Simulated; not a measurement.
# Cs2Au2Te2, r2SCAN: a self-consistent calculation at fixed positions

Program: an electronic-structure code (development build), plane waves with its own PAW datasets. The cell matches entry 1510107 of the Crystallography Open Database, at 1.021 times its volume per atom.

## Input

Lengths are in Å, energies in eV and positions fractional. Keys for the starting density, mixing and convergence are left out.

```yaml
crystal:
  lattice:
    - [6.254524, 0.0, 0.0]
    - [0.0, 5.364329, 0.0]
    - [0.0, 0.0, 7.222258]
  atoms:
    - { symbol: Cs, position: [0.25, 0.5, 0.7107] }
    - { symbol: Cs, position: [0.75, 0.5, 0.2893] }
    - { symbol: Au, position: [0.0, 0.0, 0.0] }
    - { symbol: Au, position: [0.5, 0.0, 0.0] }
    - { symbol: Te, position: [0.25, 0.0, 0.2907] }
    - { symbol: Te, position: [0.75, 0.0, 0.7093] }
kpoints:
  mp_grid: { grid: [3, 4, 3], shift: [0.0, 0.5, 0.5] }
magnetization:
  spin_polarized: false
scf:
  occupations: { method: fermi_dirac }
  lower_state_search: "off"
hamiltonian:
  pseudopotentials: { kind: paw }
  xc: r2scan
basis:
  ecutwfc: 500
```

## Result

- Free energy: -51693.4944 eV per cell, -8615.5824 eV per atom (its zero depends on the PAW datasets)
- Energy extrapolated to zero smearing: -51693.4944 eV per cell
- Valence electrons: 88
- k-points at the start of the run: 8
- Spin: not polarised

Electrons near each atom are the smooth valence density's integral over a sphere (radii in Å: Cs 1.40, Au 1.40, Te 1.40). The spheres may overlap, only waves up to 11 Å⁻¹ are summed, and the values aren't ionic charges.

| Atom | Electrons |
|---|---|
| Cs 1 | 6.68 |
| Cs 2 | 6.68 |
| Au 3 | 17.89 |
| Au 4 | 17.89 |
| Te 5 | 14.19 |
| Te 6 | 14.19 |

Long-wave Fourier components of the smooth valence density, as its integral over the cell times exp(-iG·r), in electrons:

| h k l | d, Å | Re | Im |
|---|---|---|---|
| 0 0 1 | 7.222 | 24.0 | 0.00 |
| 0 1 0 | 5.364 | 46.9 | 0.00 |
| 1 0 1 | 4.728 | -13.9 | 0.00 |
| 1 0 -1 | 4.728 | 13.9 | 0.00 |
| 0 1 1 | 4.306 | 26.1 | 0.00 |
| 0 1 -1 | 4.306 | 26.1 | 0.00 |
| 0 0 2 | 3.611 | 0.71 | 0.00 |
| 1 1 1 | 3.547 | -28.3 | 0.00 |
| 1 1 -1 | 3.547 | 28.3 | 0.00 |
| 1 -1 1 | 3.547 | -28.3 | 0.00 |
| 1 -1 -1 | 3.547 | 28.3 | 0.00 |
| 1 0 2 | 3.127 | 6.61 | 0.00 |
| 1 0 -2 | 3.127 | -6.61 | 0.00 |
| 2 0 0 | 3.127 | -1.66 | 0.00 |

This state isn't known to be the ground state.
